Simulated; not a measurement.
# Bi2KS4, r2SCAN: a self-consistent calculation at fixed positions

Program: an electronic-structure code (development build), plane waves with its own PAW datasets. The cell is a crystal's, with a point defect. It was generated, and needn't be a real material.

## Input

Lengths are in Å, energies in eV and positions fractional. Keys for the starting density, mixing and convergence are left out.

```yaml
crystal:
  lattice:
    - [6.443666, 3.520889, -0.040344]
    - [-2.169268, 3.55792, 0.07756]
    - [-2.264698, 1.292088, 7.706595]
  atoms:
    - { symbol: Bi, position: [0.186601, 0.189961, 0.477841] }
    - { symbol: Bi, position: [0.77022, 0.740502, 0.483036] }
    - { symbol: K, position: [0.515044, 0.498579, 0.996152] }
    - { symbol: S, position: [0.112997, 0.699939, 0.700742] }
    - { symbol: S, position: [0.621174, 0.183301, 0.750787] }
    - { symbol: S, position: [0.373144, 0.860812, 0.292426] }
    - { symbol: S, position: [0.892969, 0.25105, 0.305042] }
kpoints:
  mp_grid: { grid: [3, 5, 3], shift: [0.0, 0.5, 0.0] }
magnetization:
  spin_polarized: false
scf:
  occupations: { method: fermi_dirac }
  lower_state_search: "off"
hamiltonian:
  pseudopotentials: { kind: paw }
  xc: r2scan
basis:
  ecutwfc: 500
```

## Result

- Free energy: -29989.1111 eV per cell, -4284.1587 eV per atom (its zero depends on the PAW datasets)
- Energy extrapolated to zero smearing: -29989.0054 eV per cell
- Valence electrons: 63
- k-points at the start of the run: 23
- Spin: not polarised

Electrons near each atom are the smooth valence density's integral over a sphere (radii in Å: Bi 1.40, K 1.40, S 1.32). The spheres may overlap, only waves up to 11 Å⁻¹ are summed, and the values aren't ionic charges.

| Atom | Electrons |
|---|---|
| Bi 1 | 12.83 |
| Bi 2 | 12.63 |
| K 3 | 7.84 |
| S 4 | 5.30 |
| S 5 | 5.08 |
| S 6 | 5.12 |
| S 7 | 5.51 |

Long-wave Fourier components of the smooth valence density, as its integral over the cell times exp(-iG·r), in electrons:

| h k l | d, Å | Re | Im |
|---|---|---|---|
| 0 0 1 | 7.657 | -23.0 | -2.64 |
| 1 0 0 | 7.232 | -0.60 | 1.32 |
| 1 0 -1 | 5.759 | -13.6 | 2.02 |
| 1 0 1 | 4.867 | -15.0 | -0.50 |
| 0 1 1 | 4.052 | -10.5 | -3.93 |
| 0 1 0 | 3.978 | -0.28 | -0.17 |
| 0 0 2 | 3.828 | 12.2 | 7.11 |
| 1 -1 -1 | 3.669 | -15.8 | 3.20 |
| 1 0 -2 | 3.644 | 0.43 | 1.31 |
| 2 0 0 | 3.616 | -8.25 | -5.35 |
| 2 0 -1 | 3.503 | 8.10 | 0.10 |
| 1 1 0 | 3.492 | -4.89 | -5.87 |
| 1 -1 0 | 3.479 | 12.3 | -2.25 |
| 1 1 1 | 3.415 | 7.42 | 7.91 |

This state isn't known to be the ground state.
